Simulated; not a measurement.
# Cs2InAgBr6, PBE: a self-consistent calculation at fixed positions

Program: an electronic-structure code (development build), plane waves with its own PAW datasets. The cell is a known structure type with other elements put in, at an estimated volume. It was generated, and needn't be a real material.

## Input

Lengths are in Å, energies in eV and positions fractional. Keys for the starting density, mixing and convergence are left out.

```yaml
crystal:
  lattice:
    - [0.0, 5.433297, 5.433297]
    - [5.433297, 0.0, 5.433297]
    - [5.433297, 5.433297, 0.0]
  atoms:
    - { symbol: Cs, position: [0.25, 0.25, 0.25] }
    - { symbol: Cs, position: [0.75, 0.75, 0.75] }
    - { symbol: In, position: [0.0, 0.0, 0.0] }
    - { symbol: Ag, position: [0.5, 0.5, 0.5] }
    - { symbol: Br, position: [0.76021, 0.23979, 0.23979] }
    - { symbol: Br, position: [0.23979, 0.76021, 0.23979] }
    - { symbol: Br, position: [0.23979, 0.76021, 0.76021] }
    - { symbol: Br, position: [0.76021, 0.23979, 0.76021] }
    - { symbol: Br, position: [0.23979, 0.23979, 0.76021] }
    - { symbol: Br, position: [0.76021, 0.76021, 0.23979] }
kpoints:
  mp_grid: { grid: [3, 3, 3], shift: [0.0, 0.0, 0.0] }
magnetization:
  spin_polarized: false
scf:
  occupations: { method: fermi_dirac }
  lower_state_search: "off"
hamiltonian:
  pseudopotentials: { kind: paw }
  xc: pbe
basis:
  ecutwfc: 420
```

## Result

- Free energy: -41240.2220 eV per cell, -4124.0222 eV per atom (its zero depends on the PAW datasets)
- Energy extrapolated to zero smearing: -41240.2166 eV per cell
- Valence electrons: 92
- k-points at the start of the run: 4
- Spin: not polarised

Electrons near each atom are the smooth valence density's integral over a sphere (radii in Å: Cs 1.40, In 1.40, Ag 1.40, Br 1.40). The spheres may overlap, only waves up to 11 Å⁻¹ are summed, and the values aren't ionic charges.

| Atom | Electrons |
|---|---|
| Cs 1 | 6.68 |
| Cs 2 | 6.68 |
| In 3 | 11.49 |
| Ag 4 | 17.87 |
| Br 5 | 6.13 |
| Br 6 | 6.13 |
| Br 7 | 6.13 |
| Br 8 | 6.13 |
| Br 9 | 6.13 |
| Br 10 | 6.13 |

Long-wave Fourier components of the smooth valence density, as its integral over the cell times exp(-iG·r), in electrons:

| h k l | d, Å | Re | Im |
|---|---|---|---|
| 0 0 1 | 6.274 | -3.77 | 0.00 |
| 0 1 0 | 6.274 | -3.77 | 0.00 |
| 1 0 0 | 6.274 | -3.77 | 0.00 |
| 1 1 1 | 6.274 | -3.77 | 0.00 |
| 0 1 1 | 5.433 | 25.6 | 0.00 |
| 1 0 1 | 5.433 | 25.6 | 0.00 |
| 1 1 0 | 5.433 | 25.6 | 0.00 |
| 1 2 1 | 3.842 | 24.2 | 0.00 |
| 2 1 1 | 3.842 | 24.2 | 0.00 |
| 0 1 -1 | 3.842 | 24.2 | 0.00 |
| 1 0 -1 | 3.842 | 24.2 | 0.00 |
| 1 1 2 | 3.842 | 24.2 | 0.00 |
| 1 -1 0 | 3.842 | 24.2 | 0.00 |
| 0 1 2 | 3.276 | -5.81 | 0.00 |

This state isn't known to be the ground state.
